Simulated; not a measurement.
# Si4Ir4Pr2, PBE: a self-consistent calculation at fixed positions

Program: an electronic-structure code (development build), plane waves with its own PAW datasets. The cell is a known structure type with other elements put in, at an estimated volume. It was generated, and needn't be a real material.

## Input

Lengths are in Å, energies in eV and positions fractional. Keys for the starting density, mixing and convergence are left out.

```yaml
crystal:
  lattice:
    - [0.0, 5.16176777, 3.27705611]
    - [0.0, -5.16176777, 3.27705611]
    - [5.98144919, 0.0, -3.27705611]
  atoms:
    - { symbol: Si, position: [0.3202, 0.6798, 0.0] }
    - { symbol: Si, position: [0.6798, 0.3202, 0.0] }
    - { symbol: Si, position: [0.4298, 0.5702, 0.5] }
    - { symbol: Si, position: [0.0702, 0.9298, 0.5] }
    - { symbol: Ir, position: [0.371, 0.371, 0.742] }
    - { symbol: Ir, position: [0.629, 0.629, 0.258] }
    - { symbol: Ir, position: [0.379, 0.879, 0.758] }
    - { symbol: Ir, position: [0.121, 0.621, 0.242] }
    - { symbol: Pr, position: [0.0, 0.0, 0.0] }
    - { symbol: Pr, position: [0.75, 0.25, 0.5] }
kpoints:
  mp_grid: { grid: [4, 4, 3], shift: [0.5, 0.5, 0.0] }
magnetization:
  spin_polarized: true
scf:
  occupations: { method: fermi_dirac }
hamiltonian:
  pseudopotentials: { kind: paw }
  xc: pbe
basis:
  ecutwfc: 420
```

## Result

- Free energy: -64162.1029 eV per cell, -6416.2103 eV per atom (its zero depends on the PAW datasets)
- Energy extrapolated to zero smearing: -64161.8425 eV per cell
- Valence electrons: 110
- k-points at the start of the run: 24 (the crystal's symmetry wasn't imposed)
- Spin: collinear
- Total spin moment of the cell: about 5.2 μB

Electrons near each atom are the smooth valence density's integral over a sphere (radii in Å: Si 1.40, Ir 1.40, Pr 1.40). The spheres may overlap, only waves up to 11 Å⁻¹ are summed, and the values aren't ionic charges. The spin moments are the program's own, from other spheres that don't overlap.

| Atom | Electrons | Spin moment, μB |
|---|---|---|
| Si 1 | 3.98 | 0.00 |
| Si 2 | 3.98 | 0.00 |
| Si 3 | 3.98 | 0.00 |
| Si 4 | 3.98 | 0.00 |
| Ir 5 | 16.23 | 0.01 |
| Ir 6 | 16.23 | 0.01 |
| Ir 7 | 16.23 | 0.01 |
| Ir 8 | 16.23 | 0.01 |
| Pr 9 | 10.34 | 2.31 |
| Pr 10 | 10.34 | 2.31 |

Long-wave Fourier components of the smooth valence density, as its integral over the cell times exp(-iG·r), in electrons:

| h k l | d, Å | Re | Im |
|---|---|---|---|
| 0 1 0 | 5.022 | -12.1 | 12.1 |
| 0 1 -1 | 5.022 | -12.1 | -12.1 |
| 1 0 0 | 5.022 | -12.1 | -12.1 |
| 1 0 -1 | 5.022 | -12.1 | 12.1 |
| 1 -1 1 | 3.908 | 7.83 | 0.00 |
| 1 -1 -1 | 3.908 | 7.83 | 0.00 |
| 0 1 1 | 3.235 | 21.4 | 21.4 |
| 0 1 -2 | 3.235 | 21.4 | -21.4 |
| 1 0 1 | 3.235 | 21.4 | -21.4 |
| 1 0 -2 | 3.235 | 21.4 | 21.4 |
| 0 0 2 | 2.991 | -23.8 | 0.00 |
| 1 -2 0 | 2.953 | -6.16 | 6.16 |
| 1 -2 1 | 2.953 | -6.15 | -6.15 |
| 2 -1 0 | 2.953 | -6.16 | 6.16 |

This state isn't known to be the ground state. An open f shell has many self-consistent states, and a run often ends in a higher one.
